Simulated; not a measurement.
# Ba2CuWP6, a composed functional: a self-consistent calculation at fixed positions

Program: an electronic-structure code (development build), plane waves with its own PAW datasets. The cell is a known structure type with other elements put in, then strained and with its atoms displaced. It was generated, and needn't be a real material.

## Input

Lengths are in Å, energies in eV and positions fractional. Keys for the starting density, mixing and convergence are left out.

```yaml
crystal:
  lattice:
    - [-0.008777, 6.264492, 0.030981]
    - [6.298918, -0.008777, 0.044722]
    - [3.110364, 3.103814, -4.727629]
  atoms:
    - { symbol: Ba, position: [0.755195, 0.251736, 0.498164] }
    - { symbol: Ba, position: [0.25901, 0.755125, 0.497102] }
    - { symbol: Cu, position: [0.010832, 0.99677, 0.992868] }
    - { symbol: W, position: [0.481422, 0.496066, 0.019132] }
    - { symbol: P, position: [0.232343, 0.2645, 0.008163] }
    - { symbol: P, position: [0.276369, 0.765718, 0.99532] }
    - { symbol: P, position: [0.760014, 0.723674, 0.000218] }
    - { symbol: P, position: [0.725009, 0.233182, 0.007733] }
    - { symbol: P, position: [0.270177, 0.278949, 0.455964] }
    - { symbol: P, position: [0.720518, 0.718974, 0.562568] }
kpoints:
  mp_grid: { grid: [2, 2, 3], shift: [0, 0, 0] }
magnetization:
  spin_polarized: false
scf:
  occupations: { method: cold, width: 0.0143 }
hamiltonian:
  pseudopotentials: { kind: paw }
  xc:
    exchange: pbe
    correlation: pbe
    exx: { coeff: 0.132, omega: 0.113 }
basis:
  ecutwfc: 420
```

## Result

The hybrid ran on the mesh above. Its free energy and density were then corrected to a 4×4×4 mesh, by adding the change that a PBE run showed between the two meshes.

- Free energy: -33446.6831 eV per cell, -3344.6683 eV per atom (its zero depends on the PAW datasets)
- Valence electrons: 83
- k-points at the start of the run: 8
- Spin: not polarised

Electrons near each atom are the smooth valence density's integral over a sphere (radii in Å: Ba 1.40, Cu 1.40, W 1.40, P 1.39). The spheres may overlap, only waves up to 11 Å⁻¹ are summed, and the values aren't ionic charges.

| Atom | Electrons |
|---|---|
| Ba 1 | 7.45 |
| Ba 2 | 7.46 |
| Cu 3 | 19.03 |
| W 4 | 13.91 |
| P 5 | 4.81 |
| P 6 | 4.95 |
| P 7 | 4.79 |
| P 8 | 4.65 |
| P 9 | 4.98 |
| P 10 | 4.75 |

Long-wave Fourier components of the smooth valence density, as its integral over the cell times exp(-iG·r), in electrons:

| h k l | d, Å | Re | Im |
|---|---|---|---|
| 0 1 0 | 5.290 | 4.65 | 0.03 |
| 1 0 0 | 5.259 | 4.29 | -2.47 |
| 0 1 1 | 5.220 | 4.31 | 2.21 |
| 1 0 1 | 5.211 | 4.49 | -0.32 |
| 0 0 1 | 4.765 | 21.9 | -0.62 |
| 1 -1 0 | 4.448 | 21.2 | -0.11 |
| 1 1 1 | 4.435 | 21.3 | 0.36 |
| 1 1 0 | 3.275 | 26.9 | -0.48 |
| 1 -1 1 | 3.256 | 26.9 | -0.91 |
| 1 -1 -1 | 3.247 | 26.5 | -0.85 |
| 1 1 2 | 3.219 | 26.6 | -0.26 |
| 0 2 1 | 3.149 | 26.3 | 0.14 |
| 2 0 1 | 3.132 | 26.1 | -1.03 |
| 0 1 -1 | 2.853 | 8.97 | -1.26 |

This state isn't known to be the ground state.
